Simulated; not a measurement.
# Ga4Hf2La4, r2SCAN: a self-consistent calculation at fixed positions

Program: an electronic-structure code (development build), plane waves with its own PAW datasets. The cell is a known structure type with other elements put in, then strained and with its atoms displaced. It was generated, and needn't be a real material.

## Input

Lengths are in Å, energies in eV and positions fractional. Keys for the starting density, mixing and convergence are left out.

```yaml
crystal:
  lattice:
    - [4.112544, 0.067563, 0.053134]
    - [-1.99776, 3.554133, -0.015904]
    - [0.213967, 0.049581, 16.717677]
  atoms:
    - { symbol: Ga, position: [0.624378, 0.322098, 0.005311] }
    - { symbol: Ga, position: [0.321771, 0.646213, 0.50462] }
    - { symbol: Ga, position: [0.697857, 0.358857, 0.499268] }
    - { symbol: Ga, position: [0.35489, 0.735977, 0.998433] }
    - { symbol: Hf, position: [0.348003, 0.657618, 0.249779] }
    - { symbol: Hf, position: [0.658382, 0.353822, 0.749477] }
    - { symbol: La, position: [0.003493, 0.994009, 0.113328] }
    - { symbol: La, position: [0.006465, 0.954021, 0.615779] }
    - { symbol: La, position: [0.008179, 0.971565, 0.377385] }
    - { symbol: La, position: [0.993564, 0.980691, 0.884415] }
kpoints:
  mp_grid: { grid: [5, 5, 1], shift: [0.5, 0.5, 0.5] }
magnetization:
  spin_polarized: false
scf:
  occupations: { method: cold, width: 0.207 }
  lower_state_search: "off"
hamiltonian:
  pseudopotentials: { kind: paw }
  xc: r2scan
basis:
  ecutwfc: 500
```

## Result

- Free energy: -71683.6034 eV per cell, -7168.3603 eV per atom (its zero depends on the PAW datasets)
- Energy extrapolated to zero smearing: -71683.6133 eV per cell
- Valence electrons: 148
- k-points at the start of the run: 13
- Spin: not polarised

Electrons near each atom are the smooth valence density's integral over a sphere (radii in Å: Ga 1.40, Hf 1.40, La 1.40). The spheres may overlap, only waves up to 11 Å⁻¹ are summed, and the values aren't ionic charges.

| Atom | Electrons |
|---|---|
| Ga 1 | 12.67 |
| Ga 2 | 12.54 |
| Ga 3 | 12.53 |
| Ga 4 | 12.69 |
| Hf 5 | 23.84 |
| Hf 6 | 23.81 |
| La 7 | 8.37 |
| La 8 | 8.37 |
| La 9 | 8.34 |
| La 10 | 8.35 |

Long-wave Fourier components of the smooth valence density, as its integral over the cell times exp(-iG·r), in electrons:

| h k l | d, Å | Re | Im |
|---|---|---|---|
| 0 0 1 | 16.713 | 0.38 | -0.21 |
| 0 0 2 | 8.357 | 4.19 | -1.32 |
| 0 0 3 | 5.571 | 1.25 | 0.49 |
| 0 0 4 | 4.178 | 59.1 | -3.09 |
| 1 0 0 | 3.617 | -21.5 | -0.35 |
| 0 1 0 | 3.586 | -19.3 | 5.24 |
| 1 0 1 | 3.554 | -36.6 | -0.39 |
| 1 0 -1 | 3.517 | 25.6 | -1.58 |
| 1 -1 0 | 3.517 | -13.7 | -5.95 |
| 0 1 1 | 3.510 | 37.1 | -1.62 |
| 0 1 -1 | 3.503 | -22.1 | 1.06 |
| 1 -1 1 | 3.455 | 34.6 | -1.21 |
| 1 -1 -1 | 3.428 | -34.9 | -1.84 |
| 1 0 2 | 3.350 | 2.36 | -0.14 |

This state isn't known to be the ground state.
